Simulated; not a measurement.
# COBrH2, a composed functional: a self-consistent calculation at fixed positions

Program: an electronic-structure code (development build), plane waves with its own PAW datasets. The system is an isolated atom, molecule or cluster in a periodic box.

## Input

Lengths are in Å, energies in eV and positions fractional. Keys for the starting density, mixing and convergence are left out.

```yaml
crystal:
  lattice:
    - [10.661479, 0.0, 0.0]
    - [0.0, 10.574589, 0.0]
    - [0.0, 0.0, 10.264127]
  atoms:
    - { symbol: C, position: [0.478518721, 0.515394725, 0.493268318], spin: 0.0 }
    - { symbol: O, position: [0.387061083, 0.541669916, 0.589839118], spin: 1.0 }
    - { symbol: Br, position: [0.612938917, 0.403600028, 0.564791544], spin: 0.0 }
    - { symbol: H, position: [0.522998368, 0.596399972, 0.458670654], spin: 0.0 }
    - { symbol: H, position: [0.430400803, 0.471012323, 0.410160882], spin: 0.0 }
kpoints:
  mp_grid: { grid: [1, 1, 1], shift: [0, 0, 0] }
magnetization:
  spin_polarized: true
scf:
  occupations: { method: fermi_dirac, width: 0.0289 }
hamiltonian:
  pseudopotentials: { kind: paw }
  xc:
    exchange: hjs_pbesol
    correlation: pbesol
    exx: { coeff: 0.162, omega: 0.292 }
basis:
  ecutwfc: 420
```

## Result

- Free energy: -3584.0661 eV per cell, -716.8132 eV per atom (its zero depends on the PAW datasets)
- Valence electrons: 19
- k-points at the start of the run: 1
- Spin: collinear
- Total spin moment of the cell: about 1.0 μB

Electrons near each atom are the smooth valence density's integral over a sphere (radii in Å: C 1.06, O 0.95, Br 1.40, H 0.66). The spheres may overlap, only waves up to 11 Å⁻¹ are summed, and the values aren't ionic charges. The spin moments are the program's own, from other spheres that don't overlap.

| Atom | Electrons | Spin moment, μB |
|---|---|---|
| C 1 | 4.55 | 0.00 |
| O 2 | 5.51 | 0.57 |
| Br 3 | 6.13 | 0.00 |
| H 4 | 0.92 | 0.03 |
| H 5 | 0.84 | 0.04 |

Long-wave Fourier components of the smooth valence density, as its integral over the cell times exp(-iG·r), in electrons:

| h k l | d, Å | Re | Im |
|---|---|---|---|
| 1 0 0 | 10.662 | -14.9 | -0.32 |
| 0 1 0 | 10.575 | -16.5 | -1.52 |
| 0 0 1 | 10.264 | -16.4 | 4.96 |
| 1 1 0 | 7.508 | 16.2 | 1.94 |
| 1 -1 0 | 7.508 | 9.82 | 0.17 |
| 1 0 1 | 7.394 | 13.2 | -3.26 |
| 1 0 -1 | 7.394 | 12.6 | 3.60 |
| 0 1 1 | 7.365 | 14.8 | -2.97 |
| 0 1 -1 | 7.365 | 13.6 | 5.48 |
| 1 1 1 | 6.060 | -15.0 | 2.75 |
| 1 1 -1 | 6.060 | -13.0 | -5.76 |
| 1 -1 1 | 6.060 | -8.69 | 1.47 |
| 1 -1 -1 | 6.060 | -8.52 | -1.68 |
| 2 0 0 | 5.331 | 6.01 | 1.36 |

This state isn't known to be the ground state.
